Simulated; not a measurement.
# Cu2B2Se2, HSE06: a self-consistent calculation at fixed positions

Program: an electronic-structure code (development build), plane waves with its own PAW datasets. The cell is a known structure type with other elements put in, at an estimated volume. It was generated, and needn't be a real material.

## Input

Lengths are in Å, energies in eV and positions fractional. Keys for the starting density, mixing and convergence are left out.

```yaml
crystal:
  lattice:
    - [3.809347, 0.0, 0.0]
    - [0.0, 3.776868, 0.0]
    - [0.0, 0.0, 5.855537]
  atoms:
    - { symbol: Cu, position: [0.25, 0.75, 0.105], spin: 1.0 }
    - { symbol: Cu, position: [0.75, 0.25, 0.895], spin: -1.0 }
    - { symbol: B, position: [0.25, 0.25, 0.449] }
    - { symbol: B, position: [0.75, 0.75, 0.551] }
    - { symbol: Se, position: [0.25, 0.25, 0.873] }
    - { symbol: Se, position: [0.75, 0.75, 0.127] }
kpoints:
  mp_grid: { grid: [3, 3, 2], shift: [0, 0, 0] }
magnetization:
  spin_polarized: true
scf:
  occupations: { method: fermi_dirac }
hamiltonian:
  pseudopotentials: { kind: paw }
  xc: hse06
basis:
  ecutwfc: 420
```

## Result

The hybrid ran on the mesh above. Its free energy and density were then corrected to a 5×5×3 mesh, by adding the change that a PBE run showed between the two meshes.

- Free energy: -24486.2021 eV per cell, -4081.0337 eV per atom (its zero depends on the PAW datasets)
- Valence electrons: 76
- k-points at the start of the run: 8
- Spin: collinear
- Total spin moment of the cell: about -0.2 μB

Electrons near each atom are the smooth valence density's integral over a sphere (radii in Å: Cu 1.40, B 1.15, Se 1.40). The spheres may overlap, only waves up to 11 Å⁻¹ are summed, and the values aren't ionic charges. The spin moments are the program's own, from other spheres that don't overlap.

| Atom | Electrons | Spin moment, μB |
|---|---|---|
| Cu 1 | 20.32 | 0.00 |
| Cu 2 | 20.32 | 0.00 |
| B 3 | 1.98 | -0.05 |
| B 4 | 1.98 | -0.05 |
| Se 5 | 16.49 | 0.00 |
| Se 6 | 16.49 | 0.00 |

Long-wave Fourier components of the smooth valence density, as its integral over the cell times exp(-iG·r), in electrons:

| h k l | d, Å | Re | Im |
|---|---|---|---|
| 0 0 1 | 5.856 | 43.1 | 0.00 |
| 1 0 1 | 3.193 | -2.98 | 0.00 |
| 1 0 -1 | 3.193 | 2.98 | 0.00 |
| 0 1 1 | 3.174 | 33.6 | 0.00 |
| 0 1 -1 | 3.174 | -33.6 | 0.00 |
| 0 0 2 | 2.928 | 8.41 | 0.00 |
| 1 1 0 | 2.682 | 5.66 | 0.00 |
| 1 -1 0 | 2.682 | -5.66 | 0.00 |
| 1 1 1 | 2.438 | 8.96 | 0.00 |
| 1 1 -1 | 2.438 | 8.96 | 0.00 |
| 1 -1 1 | 2.438 | -8.96 | 0.00 |
| 1 -1 -1 | 2.438 | -8.96 | 0.00 |
| 1 0 2 | 2.321 | -5.88 | 0.00 |
| 1 0 -2 | 2.321 | 5.88 | 0.00 |

This state isn't known to be the ground state.
